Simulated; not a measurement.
# Ga4Pr4, a composed functional: a self-consistent calculation at fixed positions

Program: an electronic-structure code (development build), plane waves with its own PAW datasets. The cell is a known structure type with other elements put in, at an estimated volume. It was generated, and needn't be a real material.

## Input

Lengths are in Å, energies in eV and positions fractional. Keys for the starting density, mixing and convergence are left out.

```yaml
crystal:
  lattice:
    - [7.766911, 0.0, 0.0]
    - [0.0, 4.252691, 0.0]
    - [0.0, 0.0, 5.888602]
  atoms:
    - { symbol: Ga, position: [0.04, 0.25, 0.63] }
    - { symbol: Ga, position: [0.46, 0.75, 0.13] }
    - { symbol: Ga, position: [0.54, 0.25, 0.87] }
    - { symbol: Ga, position: [0.96, 0.75, 0.37] }
    - { symbol: Pr, position: [0.178, 0.25, 0.124] }
    - { symbol: Pr, position: [0.322, 0.75, 0.624] }
    - { symbol: Pr, position: [0.678, 0.25, 0.376] }
    - { symbol: Pr, position: [0.822, 0.75, 0.876] }
kpoints:
  mp_grid: { grid: [3, 4, 3], shift: [0.0, 0.0, 0.5] }
magnetization:
  spin_polarized: false
scf:
  occupations: { method: fermi_dirac }
  lower_state_search: standard
hamiltonian:
  pseudopotentials: { kind: paw }
  xc: { exchange: r2scan, correlation: pbesol }
basis:
  ecutwfc: 500
```

## Result

- Free energy: -43016.6643 eV per cell, -5377.0830 eV per atom (its zero depends on the PAW datasets)
- Energy extrapolated to zero smearing: -43016.0851 eV per cell
- Valence electrons: 104
- k-points at the start of the run: 19 (the crystal's symmetry wasn't imposed)
- Spin: not polarised

Electrons near each atom are the smooth valence density's integral over a sphere (radii in Å: Ga 1.40, Pr 1.40). The spheres may overlap, only waves up to 11 Å⁻¹ are summed, and the values aren't ionic charges.

| Atom | Electrons |
|---|---|
| Ga 1 | 12.26 |
| Ga 2 | 12.26 |
| Ga 3 | 12.26 |
| Ga 4 | 12.26 |
| Pr 5 | 10.45 |
| Pr 6 | 10.45 |
| Pr 7 | 10.45 |
| Pr 8 | 10.45 |

Long-wave Fourier components of the smooth valence density, as its integral over the cell times exp(-iG·r), in electrons:

| h k l | d, Å | Re | Im |
|---|---|---|---|
| 1 0 1 | 4.692 | -18.4 | 0.00 |
| 1 0 -1 | 4.692 | -18.4 | 0.00 |
| 2 0 0 | 3.884 | 17.6 | 0.00 |
| 0 1 1 | 3.448 | 10.3 | 0.01 |
| 0 1 -1 | 3.448 | -10.3 | -0.01 |
| 2 0 1 | 3.242 | -0.32 | 0.00 |
| 2 0 -1 | 3.242 | 0.32 | 0.00 |
| 1 1 1 | 3.151 | -8.74 | 0.00 |
| 1 1 -1 | 3.151 | -8.74 | 0.00 |
| 1 -1 1 | 3.151 | 8.74 | 0.00 |
| 1 -1 -1 | 3.151 | 8.74 | 0.00 |
| 0 0 2 | 2.944 | -2.30 | 0.00 |
| 2 1 0 | 2.868 | -33.5 | 0.01 |
| 2 -1 0 | 2.868 | 33.5 | 0.01 |

This state isn't known to be the ground state.
